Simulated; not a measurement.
# Sr2InTaP6, PBE: a self-consistent calculation at fixed positions

Program: an electronic-structure code (development build), plane waves with its own PAW datasets. The cell is a known structure type with other elements put in, then strained and with its atoms displaced. It was generated, and needn't be a real material.

## Input

Lengths are in Å, energies in eV and positions fractional. Keys for the starting density, mixing and convergence are left out.

```yaml
crystal:
  lattice:
    - [-0.145173, 6.676825, -0.149491]
    - [6.232188, -0.145173, -0.001407]
    - [3.044505, 3.371806, -4.68512]
  atoms:
    - { symbol: Sr, position: [0.756941, 0.25482, 0.492852] }
    - { symbol: Sr, position: [0.254884, 0.765206, 0.483716] }
    - { symbol: In, position: [0.999226, 0.995882, 0.99599] }
    - { symbol: Ta, position: [0.49583, 0.495709, 0.998745] }
    - { symbol: P, position: [0.268236, 0.267202, 0.476996] }
    - { symbol: P, position: [0.735389, 0.734037, 0.535813] }
    - { symbol: P, position: [0.274889, 0.216317, 0.010132] }
    - { symbol: P, position: [0.214106, 0.723184, 0.001898] }
    - { symbol: P, position: [0.7273, 0.775522, 0.998857] }
    - { symbol: P, position: [0.774695, 0.280251, 0.000239] }
kpoints:
  mp_grid: { grid: [4, 4, 4], shift: [0.5, 0.0, 0.0] }
magnetization:
  spin_polarized: false
scf:
  occupations: { method: fermi_dirac, width: 0.0141 }
  lower_state_search: "off"
hamiltonian:
  pseudopotentials: { kind: paw }
  xc: pbe
basis:
  ecutwfc: 420
```

## Result

- Free energy: -27148.8742 eV per cell, -2714.8874 eV per atom (its zero depends on the PAW datasets)
- Energy extrapolated to zero smearing: -27148.8720 eV per cell
- Valence electrons: 76
- k-points at the start of the run: 32
- Spin: not polarised

Electrons near each atom are the smooth valence density's integral over a sphere (radii in Å: Sr 1.40, In 1.40, Ta 1.40, P 1.39). The spheres may overlap, only waves up to 11 Å⁻¹ are summed, and the values aren't ionic charges.

| Atom | Electrons |
|---|---|
| Sr 1 | 8.08 |
| Sr 2 | 8.08 |
| In 3 | 12.34 |
| Ta 4 | 12.34 |
| P 5 | 4.81 |
| P 6 | 4.89 |
| P 7 | 4.91 |
| P 8 | 4.73 |
| P 9 | 4.86 |
| P 10 | 4.69 |

Long-wave Fourier components of the smooth valence density, as its integral over the cell times exp(-iG·r), in electrons:

| h k l | d, Å | Re | Im |
|---|---|---|---|
| 1 0 1 | 5.521 | -0.85 | 0.06 |
| 1 0 0 | 5.288 | -0.01 | -0.17 |
| 0 1 1 | 5.164 | -0.47 | 0.22 |
| 0 1 0 | 5.155 | 0.13 | 0.02 |
| 1 -1 0 | 4.657 | 12.1 | -1.13 |
| 0 0 1 | 4.606 | 12.6 | -0.65 |
| 1 1 1 | 4.452 | 11.8 | 1.31 |
| 2 0 1 | 3.333 | 22.2 | 0.37 |
| 1 -1 1 | 3.325 | 21.2 | 0.92 |
| 1 1 2 | 3.253 | 20.9 | 2.27 |
| 1 -1 -1 | 3.226 | 20.8 | -1.32 |
| 1 1 0 | 3.152 | 20.3 | -0.29 |
| 0 2 1 | 3.114 | 20.7 | 0.39 |
| 2 -1 1 | 2.883 | -0.98 | -0.02 |

This state isn't known to be the ground state.
